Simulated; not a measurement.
# O6La2Mo, a composed functional: a self-consistent calculation at fixed positions

Program: an electronic-structure code (development build), plane waves with its own PAW datasets. The cell is disordered. It was generated, and needn't be a real material.

## Input

Lengths are in Å, energies in eV and positions fractional. Keys for the starting density, mixing and convergence are left out.

```yaml
crystal:
  lattice:
    - [4.487229, -0.438707, 0.178826]
    - [-1.258972, 6.318668, 0.806685]
    - [0.664674, 0.298904, 4.951525]
  atoms:
    - { symbol: O, position: [0.295716, 0.940631, 0.377915] }
    - { symbol: O, position: [0.584499, 0.465965, 0.007749] }
    - { symbol: O, position: [0.931785, 0.738097, 0.024043] }
    - { symbol: O, position: [0.440302, 0.779019, 0.972884] }
    - { symbol: O, position: [0.566526, 0.636127, 0.250934] }
    - { symbol: O, position: [0.657198, 0.045698, 0.13521] }
    - { symbol: La, position: [0.987491, 0.385615, 0.300606] }
    - { symbol: La, position: [0.294721, 0.134549, 0.805005] }
    - { symbol: Mo, position: [0.787035, 0.736873, 0.608849] }
kpoints:
  mp_grid: { grid: [4, 3, 4], shift: [0.5, 0.5, 0.0] }
magnetization:
  spin_polarized: false
scf:
  occupations: { method: gaussian, width: 0.045 }
  lower_state_search: "off"
hamiltonian:
  pseudopotentials: { kind: paw }
  xc: { exchange: { slater: 0.52, rpw86: 0.48 }, correlation: lda }
basis:
  ecutwfc: 420
```

## Result

- Free energy: -20769.2570 eV per cell, -2307.6952 eV per atom (its zero depends on the PAW datasets)
- Energy extrapolated to zero smearing: -20769.2531 eV per cell
- Valence electrons: 72
- k-points at the start of the run: 24
- Spin: not polarised

Electrons near each atom are the smooth valence density's integral over a sphere (radii in Å: O 0.95, La 1.40, Mo 1.40). The spheres may overlap, only waves up to 11 Å⁻¹ are summed, and the values aren't ionic charges.

| Atom | Electrons |
|---|---|
| O 1 | 5.46 |
| O 2 | 5.56 |
| O 3 | 5.51 |
| O 4 | 5.44 |
| O 5 | 5.50 |
| O 6 | 5.46 |
| La 7 | 8.21 |
| La 8 | 8.19 |
| Mo 9 | 12.25 |

Long-wave Fourier components of the smooth valence density, as its integral over the cell times exp(-iG·r), in electrons:

| h k l | d, Å | Re | Im |
|---|---|---|---|
| 0 1 0 | 6.085 | 0.44 | 14.9 |
| 0 0 1 | 4.822 | 7.60 | -6.47 |
| 0 1 1 | 4.246 | -3.14 | 3.06 |
| 1 0 0 | 4.221 | -6.80 | 8.53 |
| 1 -1 0 | 4.135 | 7.94 | -7.26 |
| 1 0 1 | 3.594 | -6.70 | 1.20 |
| 0 1 -1 | 3.439 | 0.17 | -4.17 |
| 1 -1 1 | 3.256 | 6.15 | 11.3 |
| 1 1 0 | 3.046 | -10.6 | -9.70 |
| 0 2 0 | 3.042 | -5.39 | -2.22 |
| 1 -1 -1 | 3.034 | -9.21 | -8.62 |
| 1 1 1 | 2.955 | 2.90 | -1.93 |
| 1 -2 0 | 2.950 | -10.5 | -10.5 |
| 1 0 -1 | 2.877 | -8.53 | -0.92 |

This state isn't known to be the ground state.
